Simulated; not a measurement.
# Pt3MgK, a composed functional: a self-consistent calculation at fixed positions

Program: an electronic-structure code (development build), plane waves with its own PAW datasets. The cell is a known structure type with other elements put in, at an estimated volume. It was generated, and needn't be a real material.

## Input

Lengths are in Å, energies in eV and positions fractional. Keys for the starting density, mixing and convergence are left out.

```yaml
crystal:
  lattice:
    - [4.494735, 0.0, 0.0]
    - [0.0, 4.494735, 0.0]
    - [0.0, 0.0, 4.494735]
  atoms:
    - { symbol: Pt, position: [0.0, 0.5, 0.5] }
    - { symbol: Pt, position: [0.5, 0.0, 0.5] }
    - { symbol: Pt, position: [0.5, 0.5, 0.0] }
    - { symbol: Mg, position: [0.5, 0.5, 0.5] }
    - { symbol: K, position: [0.0, 0.0, 0.0] }
kpoints:
  mp_grid: { grid: [4, 4, 4], shift: [0.0, 0.0, 0.0] }
magnetization:
  spin_polarized: false
scf:
  occupations: { method: fermi_dirac }
  lower_state_search: "off"
hamiltonian:
  pseudopotentials: { kind: paw }
  xc: { exchange: pbe, correlation: pbe }
basis:
  ecutwfc: 420
```

## Result

- Free energy: -41027.0917 eV per cell, -8205.4183 eV per atom (its zero depends on the PAW datasets)
- Energy extrapolated to zero smearing: -41027.0573 eV per cell
- Valence electrons: 73
- k-points at the start of the run: 10
- Spin: not polarised

Electrons near each atom are the smooth valence density's integral over a sphere (radii in Å: Pt 1.40, Mg 1.40, K 1.40). The spheres may overlap, only waves up to 11 Å⁻¹ are summed, and the values aren't ionic charges.

| Atom | Electrons |
|---|---|
| Pt 1 | 16.97 |
| Pt 2 | 16.97 |
| Pt 3 | 16.97 |
| Mg 4 | 11.16 |
| K 5 | 7.98 |

Long-wave Fourier components of the smooth valence density, as its integral over the cell times exp(-iG·r), in electrons:

| h k l | d, Å | Re | Im |
|---|---|---|---|
| 0 0 1 | 4.495 | -15.8 | 0.00 |
| 0 1 0 | 4.495 | -15.8 | 0.00 |
| 1 0 0 | 4.495 | -15.8 | 0.00 |
| 0 1 1 | 3.178 | 1.20 | 0.00 |
| 0 1 -1 | 3.178 | 1.20 | 0.00 |
| 1 0 1 | 3.178 | 1.20 | 0.00 |
| 1 0 -1 | 3.178 | 1.20 | 0.00 |
| 1 1 0 | 3.178 | 1.20 | 0.00 |
| 1 -1 0 | 3.178 | 1.20 | 0.00 |
| 1 1 1 | 2.595 | 25.7 | 0.00 |
| 1 1 -1 | 2.595 | 25.7 | 0.00 |
| 1 -1 1 | 2.595 | 25.7 | 0.00 |
| 1 -1 -1 | 2.595 | 25.7 | 0.00 |
| 0 0 2 | 2.247 | 32.9 | 0.00 |

This state isn't known to be the ground state.
